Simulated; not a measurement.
# Rh4Er2, PBE: a self-consistent calculation at fixed positions

Program: an electronic-structure code (development build), plane waves with its own PAW datasets. The cell is a known structure type with other elements put in, then strained and with its atoms displaced. It was generated, and needn't be a real material.

## Input

Lengths are in Å, energies in eV and positions fractional. Keys for the starting density, mixing and convergence are left out.

```yaml
crystal:
  lattice:
    - [-0.023574, 3.827177, 3.84936]
    - [3.811257, 0.024844, 3.800943]
    - [3.85007, 3.817572, -0.013969]
  atoms:
    - { symbol: Rh, position: [0.641394, 0.579484, 0.617178] }
    - { symbol: Rh, position: [0.105069, 0.643737, 0.663166] }
    - { symbol: Rh, position: [0.587022, 0.636956, 0.129602] }
    - { symbol: Rh, position: [0.691712, 0.127315, 0.540815] }
    - { symbol: Er, position: [0.975294, 0.009797, 0.05147] }
    - { symbol: Er, position: [0.238987, 0.195993, 0.279374] }
kpoints:
  mp_grid: { grid: [4, 4, 4], shift: [0.5, 0.0, 0.0] }
magnetization:
  spin_polarized: true
scf:
  occupations: { method: fermi_dirac }
hamiltonian:
  pseudopotentials: { kind: paw }
  xc: pbe
basis:
  ecutwfc: 420
```

## Result

- Free energy: -49788.5993 eV per cell, -8298.0999 eV per atom (its zero depends on the PAW datasets)
- Energy extrapolated to zero smearing: -49788.4378 eV per cell
- Valence electrons: 112
- k-points at the start of the run: 32
- Spin: collinear
- Total spin moment of the cell: about 5.4 μB

Electrons near each atom are the smooth valence density's integral over a sphere (radii in Å: Rh 1.40, Er 1.40). The spheres may overlap, only waves up to 11 Å⁻¹ are summed, and the values aren't ionic charges. The spin moments are the program's own, from other spheres that don't overlap.

| Atom | Electrons | Spin moment, μB |
|---|---|---|
| Rh 1 | 16.26 | 0.02 |
| Rh 2 | 16.29 | 0.03 |
| Rh 3 | 16.28 | 0.03 |
| Rh 4 | 16.49 | 0.04 |
| Er 5 | 20.07 | 2.62 |
| Er 6 | 20.03 | 2.62 |

Long-wave Fourier components of the smooth valence density, as the integral over the cell of the density times exp(-iG·r), in electrons:

| h k l | d, Å | Re | Im |
|---|---|---|---|
| 1 0 0 | 4.452 | 4.34 | 7.18 |
| 0 0 1 | 4.436 | -7.52 | -8.69 |
| 1 1 1 | 4.415 | -8.09 | -3.73 |
| 0 1 0 | 4.377 | 3.71 | 0.08 |
| 0 1 1 | 3.842 | -6.25 | -9.04 |
| 1 1 0 | 3.832 | 11.0 | -5.85 |
| 1 0 1 | 3.810 | -0.62 | -1.14 |
| 1 0 -1 | 2.735 | 21.8 | -5.96 |
| 2 1 1 | 2.714 | 25.2 | 3.11 |
| 1 1 2 | 2.711 | 22.3 | -9.00 |
| 1 -1 0 | 2.700 | 25.8 | 0.15 |
| 1 2 1 | 2.691 | 24.7 | -5.06 |
| 0 1 -1 | 2.689 | 25.5 | 19.1 |
| 0 1 2 | 2.325 | 29.3 | 10.4 |

This state isn't known to be the ground state. An open f shell has many self-consistent states, and a run often ends in a higher one.
